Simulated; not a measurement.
# As6Ti8, r2SCAN: a self-consistent calculation at fixed positions

Program: an electronic-structure code (development build), plane waves with its own PAW datasets. The cell is a known structure type with other elements put in, then strained and with its atoms displaced. It was generated, and needn't be a real material.

## Input

Lengths are in Å, energies in eV and positions fractional. Keys for the starting density, mixing and convergence are left out.

```yaml
crystal:
  lattice:
    - [-3.796705, 3.812802, 3.811109]
    - [3.762591, -3.817156, 3.781349]
    - [4.046111, 4.066562, -3.815464]
  atoms:
    - { symbol: As, position: [0.26854, 0.656155, 0.378166] }
    - { symbol: As, position: [0.350658, 0.208938, 0.602635] }
    - { symbol: As, position: [0.768519, 0.875171, 0.137878] }
    - { symbol: As, position: [0.147051, 0.765487, 0.889876] }
    - { symbol: As, position: [0.656071, 0.377938, 0.287257] }
    - { symbol: As, position: [0.94037, 0.179315, 0.791747] }
    - { symbol: Ti, position: [0.170856, 0.14606, 0.152107] }
    - { symbol: Ti, position: [0.834937, 0.503472, 0.976734] }
    - { symbol: Ti, position: [0.510869, 0.006029, 0.353387] }
    - { symbol: Ti, position: [0.015901, 0.880592, 0.5131] }
    - { symbol: Ti, position: [0.321539, 0.523002, 0.991284] }
    - { symbol: Ti, position: [0.67105, 0.690092, 0.671962] }
    - { symbol: Ti, position: [0.015536, 0.373542, 0.509461] }
    - { symbol: Ti, position: [0.521075, 0.992076, 0.844025] }
kpoints:
  mp_grid: { grid: [4, 4, 3], shift: [0.5, 0.0, 0.5] }
magnetization:
  spin_polarized: false
scf:
  occupations: { method: fermi_dirac }
  lower_state_search: "off"
hamiltonian:
  pseudopotentials: { kind: paw }
  xc: r2scan
basis:
  ecutwfc: 500
```

## Result

- Free energy: -49233.6187 eV per cell, -3516.6871 eV per atom (its zero depends on the PAW datasets)
- Energy extrapolated to zero smearing: -49233.4357 eV per cell
- Valence electrons: 186
- k-points at the start of the run: 24
- Spin: not polarised

Electrons near each atom are the smooth valence density's integral over a sphere (radii in Å: As 1.40, Ti 1.40). The spheres may overlap, only waves up to 11 Å⁻¹ are summed, and the values aren't ionic charges.

| Atom | Electrons |
|---|---|
| As 1 | 14.44 |
| As 2 | 14.52 |
| As 3 | 14.44 |
| As 4 | 14.57 |
| As 5 | 14.39 |
| As 6 | 14.58 |
| Ti 7 | 10.96 |
| Ti 8 | 10.93 |
| Ti 9 | 11.07 |
| Ti 10 | 11.14 |
| Ti 11 | 11.16 |
| Ti 12 | 10.90 |
| Ti 13 | 10.99 |
| Ti 14 | 10.93 |

Long-wave Fourier components of the smooth valence density, as its integral over the cell times exp(-iG·r), in electrons:

| h k l | d, Å | Re | Im |
|---|---|---|---|
| 0 0 1 | 5.723 | -0.47 | 1.60 |
| 0 1 -1 | 5.465 | -2.92 | 5.19 |
| 1 0 -1 | 5.463 | 1.84 | -3.20 |
| 1 0 0 | 5.461 | 5.79 | -5.72 |
| 0 1 0 | 5.416 | 5.62 | 2.44 |
| 1 -1 0 | 5.370 | -4.12 | 0.64 |
| 1 -1 1 | 3.934 | -3.54 | 7.17 |
| 1 -1 -1 | 3.898 | 3.58 | 5.11 |
| 1 1 -1 | 3.796 | -4.76 | 7.81 |
| 0 1 -2 | 3.263 | -4.15 | 19.0 |
| 1 0 -2 | 3.252 | 6.11 | -17.2 |
| 1 0 1 | 3.251 | 8.62 | 18.5 |
| 0 1 1 | 3.231 | 0.00 | 14.0 |
| 1 1 -2 | 3.174 | -0.89 | -19.9 |

This state isn't known to be the ground state.
